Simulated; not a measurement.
# C8B4N4, r2SCAN: a self-consistent calculation at fixed positions

Program: an electronic-structure code (development build), plane waves with its own PAW datasets. The cell is a slab in vacuum. It was generated, and needn't be a real material.

## Input

Lengths are in Å, energies in eV and positions fractional. Keys for the starting density, mixing and convergence are left out.

```yaml
crystal:
  lattice:
    - [5.033406, 0.0, 0.0]
    - [2.489095, -4.336479, 0.0]
    - [0.0, 0.0, 16.195601]
  atoms:
    - { symbol: C, position: [0.389746, 0.617006, 0.051771] }
    - { symbol: C, position: [0.70753, 0.948743, 0.177858] }
    - { symbol: C, position: [0.862521, 0.648268, 0.046074] }
    - { symbol: C, position: [0.208446, 0.952272, 0.174192] }
    - { symbol: B, position: [0.863713, 0.13629, 0.046673] }
    - { symbol: B, position: [0.205701, 0.467016, 0.17466] }
    - { symbol: B, position: [0.395343, 0.096132, 0.04838] }
    - { symbol: B, position: [0.701362, 0.460173, 0.165975] }
    - { symbol: "N", position: [0.18108, 0.487976, 0.078463] }
    - { symbol: "N", position: [0.5319, 0.795676, 0.203706] }
    - { symbol: "N", position: [0.211304, 0.952218, 0.080926] }
    - { symbol: "N", position: [0.551825, 0.280307, 0.211446] }
    - { symbol: C, position: [0.689719, 0.954424, 0.085747] }
    - { symbol: C, position: [0.02592, 0.285258, 0.202448] }
    - { symbol: C, position: [0.695136, 0.460984, 0.076512] }
    - { symbol: C, position: [0.037222, 0.798068, 0.205098] }
kpoints:
  mp_grid: { grid: [4, 4, 1], shift: [0.5, 0.0, 0.0] }
magnetization:
  spin_polarized: false
scf:
  occupations: { method: fermi_dirac }
  lower_state_search: "off"
hamiltonian:
  pseudopotentials: { kind: paw }
  xc: r2scan
basis:
  ecutwfc: 500
```

## Result

- Free energy: -4164.9612 eV per cell, -260.3101 eV per atom (its zero depends on the PAW datasets)
- Energy extrapolated to zero smearing: -4164.8866 eV per cell
- Valence electrons: 64
- k-points at the start of the run: 8
- Spin: not polarised

Electrons near each atom are the smooth valence density's integral over a sphere (radii in Å: C 1.06, B 1.15, N 1.02). The spheres may overlap, only waves up to 11 Å⁻¹ are summed, and the values aren't ionic charges.

| Atom | Electrons |
|---|---|
| C 1 | 4.48 |
| C 2 | 4.75 |
| C 3 | 4.36 |
| C 4 | 4.80 |
| B 5 | 3.54 |
| B 6 | 4.16 |
| B 7 | 3.73 |
| B 8 | 4.45 |
| N 9 | 5.36 |
| N 10 | 5.35 |
| N 11 | 5.50 |
| N 12 | 5.14 |
| C 13 | 4.92 |
| C 14 | 4.21 |
| C 15 | 4.97 |
| C 16 | 4.42 |

Long-wave Fourier components of the smooth valence density, as the integral over the cell of the density times exp(-iG·r), in electrons:

| h k l | d, Å | Re | Im |
|---|---|---|---|
| 0 0 1 | 16.196 | 39.5 | -41.8 |
| 0 0 2 | 8.098 | -2.39 | -40.5 |
| 0 0 3 | 5.399 | -14.7 | -12.2 |
| 1 0 0 | 4.365 | -2.23 | -0.05 |
| 1 1 0 | 4.341 | 0.46 | -0.26 |
| 0 1 0 | 4.337 | 0.78 | 3.59 |
| 1 0 1 | 4.215 | -0.26 | 1.49 |
| 1 0 -1 | 4.215 | -0.73 | -2.69 |
| 1 1 1 | 4.193 | 0.02 | -1.04 |
| 1 1 -1 | 4.193 | 0.04 | 0.03 |
| 0 1 1 | 4.189 | 0.93 | 1.26 |
| 0 1 -1 | 4.189 | -2.21 | 4.94 |
| 0 0 4 | 4.049 | 0.42 | -0.12 |
| 1 0 2 | 3.843 | 1.06 | -0.32 |

This state isn't known to be the ground state.
